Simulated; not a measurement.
# YGe2Rh2, HSE06: a self-consistent calculation at fixed positions

Program: an electronic-structure code (development build), plane waves with its own PAW datasets. The cell is strained, with displaced atoms. It was generated, and needn't be a real material.

## Input

Lengths are in Å, energies in eV and positions fractional. Keys for the starting density, mixing and convergence are left out.

```yaml
crystal:
  lattice:
    - [-0.021284, 4.084635, 0.016376]
    - [4.091031, -0.021284, 0.018501]
    - [2.011861, 2.011306, -5.118283]
  atoms:
    - { symbol: "Y", position: [0.012917, 0.986637, 0.031865] }
    - { symbol: Ge, position: [0.324312, 0.317409, 0.292205] }
    - { symbol: Ge, position: [0.604332, 0.621415, 0.747846] }
    - { symbol: Rh, position: [0.773472, 0.225861, 0.439492], spin: 1.0 }
    - { symbol: Rh, position: [0.243406, 0.719267, 0.478198], spin: 1.0 }
kpoints:
  mp_grid: { grid: [3, 3, 2], shift: [0, 0, 0] }
magnetization:
  spin_polarized: true
scf:
  occupations: { method: fermi_dirac }
hamiltonian:
  pseudopotentials: { kind: paw }
  xc: hse06
basis:
  ecutwfc: 420
```

## Result

The hybrid ran on the mesh above. Its free energy and density were then corrected to a 5×5×4 mesh, by adding the change that a PBE run showed between the two meshes.

- Free energy: -25255.8052 eV per cell, -5051.1610 eV per atom (its zero depends on the PAW datasets)
- Valence electrons: 73
- k-points at the start of the run: 10
- Spin: collinear, with every site's spin moment under 0.01 μB

Electrons near each atom are the smooth valence density's integral over a sphere (radii in Å: Y 1.40, Ge 1.40, Rh 1.40). The spheres may overlap, only waves up to 11 Å⁻¹ are summed, and the values aren't ionic charges.

| Atom | Electrons |
|---|---|
| Y 1 | 8.86 |
| Ge 2 | 14.23 |
| Ge 3 | 13.19 |
| Rh 4 | 16.88 |
| Rh 5 | 16.73 |

Long-wave Fourier components of the smooth valence density, as its integral over the cell times exp(-iG·r), in electrons:

| h k l | d, Å | Re | Im |
|---|---|---|---|
| 0 0 1 | 5.135 | -23.0 | -8.55 |
| 0 1 0 | 3.812 | -6.31 | -1.96 |
| 1 0 0 | 3.806 | -4.53 | -3.75 |
| 0 1 1 | 3.789 | -11.6 | -2.93 |
| 1 0 1 | 3.785 | -7.60 | -3.18 |
| 1 -1 0 | 2.906 | 3.44 | 4.51 |
| 1 1 1 | 2.875 | 3.40 | -3.30 |
| 0 1 -1 | 2.637 | 22.0 | 5.98 |
| 1 0 -1 | 2.634 | 14.7 | 7.03 |
| 0 1 2 | 2.614 | 21.1 | 0.46 |
| 1 0 2 | 2.613 | 16.0 | -3.71 |
| 0 0 2 | 2.568 | 2.93 | 11.5 |
| 1 -1 1 | 2.530 | 18.4 | -0.56 |
| 1 -1 -1 | 2.528 | 18.8 | -8.37 |

This state isn't known to be the ground state.
